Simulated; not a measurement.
# La4As3, PBE: a self-consistent calculation at fixed positions

Program: an electronic-structure code (development build), plane waves with its own PAW datasets. The cell is a crystal's, with a point defect. It was generated, and needn't be a real material.

## Input

Lengths are in Å, energies in eV and positions fractional. Keys for the starting density, mixing and convergence are left out.

```yaml
crystal:
  lattice:
    - [-3.194542, 0.065079, 3.092881]
    - [3.309005, -6.276502, 3.077185]
    - [3.206931, 6.304586, 3.235428]
  atoms:
    - { symbol: La, position: [0.946418, 0.058472, 0.002421] }
    - { symbol: La, position: [0.914172, 0.463558, 0.474439] }
    - { symbol: La, position: [0.552306, 0.985001, 0.456742] }
    - { symbol: La, position: [0.521268, 0.418803, 0.97403] }
    - { symbol: As, position: [0.988058, 0.245907, 0.769292] }
    - { symbol: As, position: [0.986322, 0.783686, 0.208408] }
    - { symbol: As, position: [0.426822, 0.747032, 0.748124] }
kpoints:
  mp_grid: { grid: [4, 3, 3], shift: [0.0, 0.0, 0.0] }
magnetization:
  spin_polarized: false
scf:
  occupations: { method: fermi_dirac }
  lower_state_search: "off"
hamiltonian:
  pseudopotentials: { kind: paw }
  xc: pbe
basis:
  ecutwfc: 420
```

## Result

- Free energy: -39574.0919 eV per cell, -5653.4417 eV per atom (its zero depends on the PAW datasets)
- Energy extrapolated to zero smearing: -39573.9849 eV per cell
- Valence electrons: 89
- k-points at the start of the run: 19
- Spin: not polarised

Electrons near each atom are the smooth valence density's integral over a sphere (radii in Å: La 1.40, As 1.40). The spheres may overlap, only waves up to 11 Å⁻¹ are summed, and the values aren't ionic charges.

| Atom | Electrons |
|---|---|
| La 1 | 8.24 |
| La 2 | 8.06 |
| La 3 | 8.14 |
| La 4 | 8.21 |
| As 5 | 14.33 |
| As 6 | 14.01 |
| As 7 | 13.84 |

Long-wave Fourier components of the smooth valence density, as its integral over the cell times exp(-iG·r), in electrons:

| h k l | d, Å | Re | Im |
|---|---|---|---|
| 0 0 1 | 7.380 | 5.54 | 11.9 |
| 0 1 0 | 7.331 | 3.81 | 4.98 |
| 0 1 -1 | 6.288 | -11.9 | 0.59 |
| 0 1 1 | 4.534 | 13.3 | -7.62 |
| 1 0 0 | 4.443 | 12.8 | 5.01 |
| 1 -1 0 | 3.874 | -3.76 | 11.9 |
| 1 0 -1 | 3.821 | -1.28 | 8.80 |
| 0 1 -2 | 3.815 | -11.7 | -13.7 |
| 0 2 -1 | 3.795 | -12.7 | 13.3 |
| 1 0 1 | 3.791 | 10.8 | -11.8 |
| 1 1 0 | 3.729 | 9.20 | -10.8 |
| 0 0 2 | 3.690 | -12.5 | 2.84 |
| 1 -1 1 | 3.680 | -12.5 | -7.69 |
| 0 2 0 | 3.666 | -16.6 | 8.06 |

This state isn't known to be the ground state.
